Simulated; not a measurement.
# SmCl6MoBa2, a composed functional: a self-consistent calculation at fixed positions

Program: an electronic-structure code (development build), plane waves with its own PAW datasets. The cell is a known structure type with other elements put in, at an estimated volume. It was generated, and needn't be a real material.

## Input

Lengths are in Å, energies in eV and positions fractional. Keys for the starting density, mixing and convergence are left out.

```yaml
crystal:
  lattice:
    - [0.0, 7.201753, 0.0]
    - [7.201753, 0.0, 0.0]
    - [3.600877, 3.600877, -5.110331]
  atoms:
    - { symbol: Sm, position: [0.5, 0.5, 0.0] }
    - { symbol: Cl, position: [0.232, 0.232, 0.536] }
    - { symbol: Cl, position: [0.768, 0.768, 0.464] }
    - { symbol: Mo, position: [0.0, 0.0, 0.0] }
    - { symbol: Ba, position: [0.75, 0.25, 0.5] }
    - { symbol: Ba, position: [0.25, 0.75, 0.5] }
    - { symbol: Cl, position: [0.2341, 0.2341, 0.0] }
    - { symbol: Cl, position: [0.2341, 0.7659, 0.0] }
    - { symbol: Cl, position: [0.7659, 0.7659, 0.0] }
    - { symbol: Cl, position: [0.7659, 0.2341, 0.0] }
kpoints:
  mp_grid: { grid: [3, 3, 4], shift: [0.0, 0.0, 0.5] }
magnetization:
  spin_polarized: false
scf:
  occupations: { method: fermi_dirac, width: 0.035 }
  lower_state_search: "off"
hamiltonian:
  pseudopotentials: { kind: paw }
  xc: { exchange: rpw86, correlation: pbe }
basis:
  ecutwfc: 420
```

## Result

- Free energy: -31893.7546 eV per cell, -3189.3755 eV per atom (its zero depends on the PAW datasets)
- Energy extrapolated to zero smearing: -31893.7298 eV per cell
- Valence electrons: 92
- k-points at the start of the run: 12
- Spin: not polarised

Electrons near each atom are the smooth valence density's integral over a sphere (radii in Å: Sm 1.40, Cl 1.28, Mo 1.40, Ba 1.40). The spheres may overlap, only waves up to 11 Å⁻¹ are summed, and the values aren't ionic charges.

| Atom | Electrons |
|---|---|
| Sm 1 | 13.86 |
| Cl 2 | 6.34 |
| Cl 3 | 6.34 |
| Mo 4 | 13.03 |
| Ba 5 | 7.28 |
| Ba 6 | 7.28 |
| Cl 7 | 6.34 |
| Cl 8 | 6.34 |
| Cl 9 | 6.34 |
| Cl 10 | 6.34 |

Long-wave Fourier components of the smooth valence density, as its integral over the cell times exp(-iG·r), in electrons:

| h k l | d, Å | Re | Im |
|---|---|---|---|
| 0 1 0 | 5.887 | 2.30 | 0.00 |
| 0 1 1 | 5.887 | 2.30 | 0.00 |
| 1 0 0 | 5.887 | 2.30 | 0.00 |
| 1 0 1 | 5.887 | 2.30 | 0.00 |
| 0 0 1 | 5.110 | 22.3 | 0.00 |
| 1 -1 0 | 5.092 | 22.2 | 0.00 |
| 1 1 1 | 5.092 | 22.3 | 0.00 |
| 1 1 2 | 3.607 | 20.0 | 0.00 |
| 1 -1 1 | 3.607 | 20.0 | 0.00 |
| 1 -1 -1 | 3.607 | 20.0 | 0.00 |
| 1 1 0 | 3.607 | 20.0 | 0.00 |
| 0 2 1 | 3.601 | 19.9 | 0.00 |
| 2 0 1 | 3.601 | 19.9 | 0.00 |
| 0 1 2 | 3.080 | -1.90 | 0.00 |

A later search on this cell and these settings reached a state 6.0 meV per atom lower, so the state above isn't the ground state.
